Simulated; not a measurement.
# Cd2Mg2, PBE: a self-consistent calculation at fixed positions

Program: an electronic-structure code (development build), plane waves with its own PAW datasets. The cell is disordered. It was generated, and needn't be a real material.

## Input

Lengths are in Å, energies in eV and positions fractional. Keys for the starting density, mixing and convergence are left out.

```yaml
crystal:
  lattice:
    - [4.886463, 0.677396, 0.619718]
    - [-0.43125, 4.138206, -0.281311]
    - [0.269933, 0.742413, 4.428937]
  atoms:
    - { symbol: Cd, position: [0.74132, 0.978649, 0.10907] }
    - { symbol: Cd, position: [0.694958, 0.506917, 0.657176] }
    - { symbol: Mg, position: [0.178486, 0.469285, 0.18572] }
    - { symbol: Mg, position: [0.287962, 0.010203, 0.741273] }
kpoints:
  mp_grid: { grid: [4, 4, 4], shift: [0.5, 0.0, 0.5] }
magnetization:
  spin_polarized: false
scf:
  occupations: { method: fermi_dirac }
  lower_state_search: "off"
hamiltonian:
  pseudopotentials: { kind: paw }
  xc: pbe
basis:
  ecutwfc: 420
```

## Result

- Free energy: -20356.2994 eV per cell, -5089.0748 eV per atom (its zero depends on the PAW datasets)
- Energy extrapolated to zero smearing: -20356.2750 eV per cell
- Valence electrons: 60
- k-points at the start of the run: 32
- Spin: not polarised

Electrons near each atom are the smooth valence density's integral over a sphere (radii in Å: Cd 1.40, Mg 1.40). The spheres may overlap, only waves up to 11 Å⁻¹ are summed, and the values aren't ionic charges.

| Atom | Electrons |
|---|---|
| Cd 1 | 18.77 |
| Cd 2 | 18.79 |
| Mg 3 | 8.87 |
| Mg 4 | 8.94 |

Long-wave Fourier components of the smooth valence density, as its integral over the cell times exp(-iG·r), in electrons:

| h k l | d, Å | Re | Im |
|---|---|---|---|
| 1 0 0 | 4.867 | -4.99 | 17.0 |
| 0 0 1 | 4.387 | 6.46 | 3.97 |
| 0 1 0 | 4.153 | 0.02 | 0.78 |
| 1 0 1 | 3.647 | 2.38 | -7.14 |
| 1 1 0 | 3.170 | -4.94 | -0.72 |
| 0 1 1 | 3.158 | 15.0 | -6.05 |
| 1 -1 0 | 3.149 | 3.31 | 0.86 |
| 1 0 -1 | 2.973 | 4.25 | 9.04 |
| 0 1 -1 | 2.892 | 14.3 | 6.51 |
| 1 1 1 | 2.853 | 24.5 | 25.7 |
| 1 -1 1 | 2.640 | 27.1 | 22.1 |
| 1 -1 -1 | 2.483 | -30.5 | 14.1 |
| 2 0 0 | 2.434 | -29.6 | -10.5 |
| 1 1 -1 | 2.356 | -31.0 | 10.8 |

This state isn't known to be the ground state.
